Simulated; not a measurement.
# Ni4CeZn, PBE: a self-consistent calculation at fixed positions

Program: an electronic-structure code (development build), plane waves with its own PAW datasets. The cell is a known structure type with other elements put in, then strained and with its atoms displaced. It was generated, and needn't be a real material.

## Input

Lengths are in Å, energies in eV and positions fractional. Keys for the starting density, mixing and convergence are left out.

```yaml
crystal:
  lattice:
    - [0.003972, 3.445987, 3.436794]
    - [3.437707, 0.006765, 3.434002]
    - [3.450901, 3.456388, -0.006429]
  atoms:
    - { symbol: Ni, position: [0.63134, 0.600265, 0.655994] }
    - { symbol: Ni, position: [0.108509, 0.628321, 0.650807] }
    - { symbol: Ni, position: [0.638234, 0.610733, 0.114664] }
    - { symbol: Ni, position: [0.632352, 0.14337, 0.624609] }
    - { symbol: Ce, position: [0.233243, 0.251573, 0.248323] }
    - { symbol: Zn, position: [0.975829, 0.018467, 0.00143] }
kpoints:
  mp_grid: { grid: [5, 5, 5], shift: [0.5, 0.0, 0.0] }
magnetization:
  spin_polarized: false
scf:
  occupations: { method: fermi_dirac }
  lower_state_search: "off"
hamiltonian:
  pseudopotentials: { kind: paw }
  xc: pbe
basis:
  ecutwfc: 420
```

## Result

- Free energy: -33255.5536 eV per cell, -5542.5923 eV per atom (its zero depends on the PAW datasets)
- Energy extrapolated to zero smearing: -33255.4887 eV per cell
- Valence electrons: 96
- k-points at the start of the run: 63
- Spin: not polarised

Electrons near each atom are the smooth valence density's integral over a sphere (radii in Å: Ni 1.38, Ce 1.40, Zn 1.40). The spheres may overlap, only waves up to 11 Å⁻¹ are summed, and the values aren't ionic charges.

| Atom | Electrons |
|---|---|
| Ni 1 | 18.03 |
| Ni 2 | 18.00 |
| Ni 3 | 18.03 |
| Ni 4 | 18.00 |
| Ce 5 | 9.57 |
| Zn 6 | 11.34 |

Long-wave Fourier components of the smooth valence density, as its integral over the cell times exp(-iG·r), in electrons:

| h k l | d, Å | Re | Im |
|---|---|---|---|
| 0 0 1 | 3.987 | -7.03 | 18.8 |
| 1 1 1 | 3.977 | -13.4 | -13.4 |
| 1 0 0 | 3.971 | -8.37 | 19.2 |
| 0 1 0 | 3.967 | -15.6 | 9.89 |
| 1 0 1 | 3.448 | 0.44 | 1.01 |
| 0 1 1 | 3.442 | -0.48 | -1.15 |
| 1 1 0 | 3.439 | 6.33 | -0.36 |
| 1 1 2 | 2.442 | 10.3 | -2.69 |
| 1 0 -1 | 2.436 | 10.5 | 1.34 |
| 0 1 -1 | 2.436 | 9.45 | 6.14 |
| 2 1 1 | 2.433 | 9.89 | 0.45 |
| 1 -1 0 | 2.430 | 9.65 | -4.48 |
| 1 2 1 | 2.429 | 10.5 | 2.71 |
| 1 0 2 | 2.082 | 22.5 | 15.9 |

This state isn't known to be the ground state.
